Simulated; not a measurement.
# Na2Tl2Pt, a composed functional: a self-consistent calculation at fixed positions

Program: an electronic-structure code (development build), plane waves with its own PAW datasets. The cell is a known structure type with other elements put in, at an estimated volume. It was generated, and needn't be a real material.

## Input

Lengths are in Å, energies in eV and positions fractional. Keys for the starting density, mixing and convergence are left out.

```yaml
crystal:
  lattice:
    - [0.0, 3.678004, 0.0]
    - [5.406748, 0.0, 0.0]
    - [2.703374, 1.839002, -5.653206]
  atoms:
    - { symbol: Na, position: [0.32, 0.32, 0.36] }
    - { symbol: Na, position: [0.68, 0.68, 0.64] }
    - { symbol: Tl, position: [0.36, 0.86, 0.28] }
    - { symbol: Tl, position: [0.64, 0.14, 0.72] }
    - { symbol: Pt, position: [0.0, 0.0, 0.0] }
kpoints:
  mp_grid: { grid: [5, 4, 3], shift: [0.5, 0.0, 0.0] }
magnetization:
  spin_polarized: false
scf:
  occupations: { method: gaussian, width: 0.2238 }
  lower_state_search: "off"
hamiltonian:
  pseudopotentials: { kind: paw }
  xc: { exchange: rpw86, correlation: lyp }
basis:
  ecutwfc: 420
```

## Result

- Free energy: -38599.5361 eV per cell, -7719.9072 eV per atom (its zero depends on the PAW datasets)
- Energy extrapolated to zero smearing: -38599.5198 eV per cell
- Valence electrons: 62
- k-points at the start of the run: 31
- Spin: not polarised

Electrons near each atom are the smooth valence density's integral over a sphere (radii in Å: Na 1.40, Tl 1.40, Pt 1.40). The spheres may overlap, only waves up to 11 Å⁻¹ are summed, and the values aren't ionic charges.

| Atom | Electrons |
|---|---|
| Na 1 | 8.50 |
| Na 2 | 8.50 |
| Tl 3 | 11.77 |
| Tl 4 | 11.77 |
| Pt 5 | 17.50 |

Long-wave Fourier components of the smooth valence density, as its integral over the cell times exp(-iG·r), in electrons:

| h k l | d, Å | Re | Im |
|---|---|---|---|
| 0 0 1 | 5.653 | 1.26 | 0.00 |
| 0 1 0 | 4.878 | 20.9 | 0.00 |
| 0 1 1 | 4.878 | 20.9 | 0.00 |
| 1 0 0 | 3.498 | -3.65 | 0.00 |
| 1 0 1 | 3.498 | -3.66 | 0.00 |
| 0 1 2 | 3.092 | 11.6 | 0.00 |
| 0 1 -1 | 3.092 | 11.6 | 0.00 |
| 1 1 1 | 3.041 | 10.4 | 0.00 |
| 1 -1 0 | 3.041 | 10.4 | 0.00 |
| 0 0 2 | 2.827 | -3.86 | 0.00 |
| 0 2 1 | 2.703 | 34.6 | 0.00 |
| 1 1 0 | 2.678 | 3.95 | 0.00 |
| 1 1 2 | 2.678 | 3.96 | 0.00 |
| 1 -1 1 | 2.678 | 3.95 | 0.00 |

This state isn't known to be the ground state.
